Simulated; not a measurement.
# Au3Cd3Nb3, r2SCAN: a self-consistent calculation at fixed positions

Program: an electronic-structure code (development build), plane waves with its own PAW datasets. The cell is a known structure type with other elements put in, then strained and with its atoms displaced. It was generated, and needn't be a real material.

## Input

Lengths are in Å, energies in eV and positions fractional. Keys for the starting density, mixing and convergence are left out.

```yaml
crystal:
  lattice:
    - [7.268801, -0.012739, -0.025704]
    - [-3.645433, 6.364746, 0.029934]
    - [-0.013461, 0.01033, 3.810971]
  atoms:
    - { symbol: Au, position: [0.001762, 0.992391, 0.911469] }
    - { symbol: Cd, position: [0.758233, 0.006583, 0.487782] }
    - { symbol: Cd, position: [0.282919, 0.278609, 0.484672] }
    - { symbol: Cd, position: [0.996812, 0.763475, 0.49877] }
    - { symbol: Au, position: [0.3292, 0.643186, 0.514935] }
    - { symbol: Au, position: [0.649744, 0.302919, 0.484425] }
    - { symbol: Nb, position: [0.372173, 0.983735, 0.974905] }
    - { symbol: Nb, position: [0.626701, 0.609875, 0.979288] }
    - { symbol: Nb, position: [0.980953, 0.421247, 0.065931] }
kpoints:
  mp_grid: { grid: [3, 3, 5], shift: [0.0, 0.5, 0.5] }
magnetization:
  spin_polarized: false
scf:
  occupations: { method: cold, width: 0.0402 }
  lower_state_search: "off"
hamiltonian:
  pseudopotentials: { kind: paw }
  xc: r2scan
basis:
  ecutwfc: 500
```

## Result

- Free energy: -77981.9706 eV per cell, -8664.6634 eV per atom (its zero depends on the PAW datasets)
- Energy extrapolated to zero smearing: -77981.9711 eV per cell
- Valence electrons: 156
- k-points at the start of the run: 23
- Spin: not polarised

Electrons near each atom are the smooth valence density's integral over a sphere (radii in Å: Au 1.40, Cd 1.40, Nb 1.40). The spheres may overlap, only waves up to 11 Å⁻¹ are summed, and the values aren't ionic charges.

| Atom | Electrons |
|---|---|
| Au 1 | 18.37 |
| Cd 2 | 19.02 |
| Cd 3 | 19.04 |
| Cd 4 | 19.20 |
| Au 5 | 18.01 |
| Au 6 | 18.10 |
| Nb 7 | 10.99 |
| Nb 8 | 11.00 |
| Nb 9 | 10.98 |

Long-wave Fourier components of the smooth valence density, as its integral over the cell times exp(-iG·r), in electrons:

| h k l | d, Å | Re | Im |
|---|---|---|---|
| 0 1 0 | 6.358 | 9.96 | 0.47 |
| 1 -1 0 | 6.320 | 13.0 | -3.93 |
| 1 0 0 | 6.301 | 9.71 | 0.59 |
| 0 0 1 | 3.811 | -37.8 | 3.55 |
| 1 -2 0 | 3.667 | 14.0 | 3.15 |
| 1 1 0 | 3.656 | 17.4 | 23.5 |
| 2 -1 0 | 3.634 | 11.6 | -14.2 |
| 0 1 1 | 3.276 | -0.45 | 13.6 |
| 1 -1 -1 | 3.276 | 1.22 | -12.9 |
| 1 0 -1 | 3.266 | 6.17 | -1.54 |
| 0 1 -1 | 3.261 | 11.2 | -3.42 |
| 1 0 1 | 3.256 | 10.9 | 3.49 |
| 1 -1 1 | 3.251 | 3.54 | 3.77 |
| 0 2 0 | 3.179 | -1.01 | 3.23 |

This state isn't known to be the ground state.
